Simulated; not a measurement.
# LuZn, HSE06: a self-consistent calculation at fixed positions

Program: an electronic-structure code (development build), plane waves with its own PAW datasets. The cell matches entry 1523860 of the Crystallography Open Database, at 0.978 times its volume per atom.

## Input

Lengths are in Å, energies in eV and positions fractional. Keys for the starting density, mixing and convergence are left out.

```yaml
crystal:
  lattice:
    - [3.464954, 0.0, 0.0]
    - [0.0, 3.464954, 0.0]
    - [0.0, 0.0, 3.464954]
  atoms:
    - { symbol: Lu, position: [0.0, 0.0, 0.0] }
    - { symbol: Zn, position: [0.5, 0.5, 0.5] }
kpoints:
  mp_grid: { grid: [3, 3, 3], shift: [0, 0, 0] }
magnetization:
  spin_polarized: false
scf:
  occupations: { method: fermi_dirac }
hamiltonian:
  pseudopotentials: { kind: paw }
  xc: hse06
basis:
  ecutwfc: 420
```

## Result

The hybrid ran on the mesh above. Its free energy and density were then corrected to a 5×5×5 mesh, by adding the change that a PBE run showed between the two meshes.

- Free energy: -18051.8162 eV per cell, -9025.9081 eV per atom (its zero depends on the PAW datasets)
- Valence electrons: 37
- k-points at the start of the run: 4
- Spin: not polarised

Electrons near each atom are the smooth valence density's integral over a sphere (radii in Å: Lu 1.40, Zn 1.40). The spheres may overlap, only waves up to 11 Å⁻¹ are summed, and the values aren't ionic charges.

| Atom | Electrons |
|---|---|
| Lu 1 | 22.81 |
| Zn 2 | 11.32 |

Long-wave Fourier components of the smooth valence density, as its integral over the cell times exp(-iG·r), in electrons:

| h k l | d, Å | Re | Im |
|---|---|---|---|
| 0 0 1 | 3.465 | 9.35 | 0.00 |
| 0 1 0 | 3.465 | 9.35 | 0.00 |
| 1 0 0 | 3.465 | 9.35 | 0.00 |
| 0 1 1 | 2.450 | 22.4 | 0.00 |
| 0 1 -1 | 2.450 | 22.4 | 0.00 |
| 1 0 1 | 2.450 | 22.4 | 0.00 |
| 1 0 -1 | 2.450 | 22.4 | 0.00 |
| 1 1 0 | 2.450 | 22.4 | 0.00 |
| 1 -1 0 | 2.450 | 22.4 | 0.00 |
| 1 1 1 | 2.001 | 6.33 | 0.00 |
| 1 1 -1 | 2.001 | 6.33 | 0.00 |
| 1 -1 1 | 2.001 | 6.33 | 0.00 |
| 1 -1 -1 | 2.001 | 6.33 | 0.00 |
| 0 0 2 | 1.732 | 16.3 | 0.00 |

This state isn't known to be the ground state.
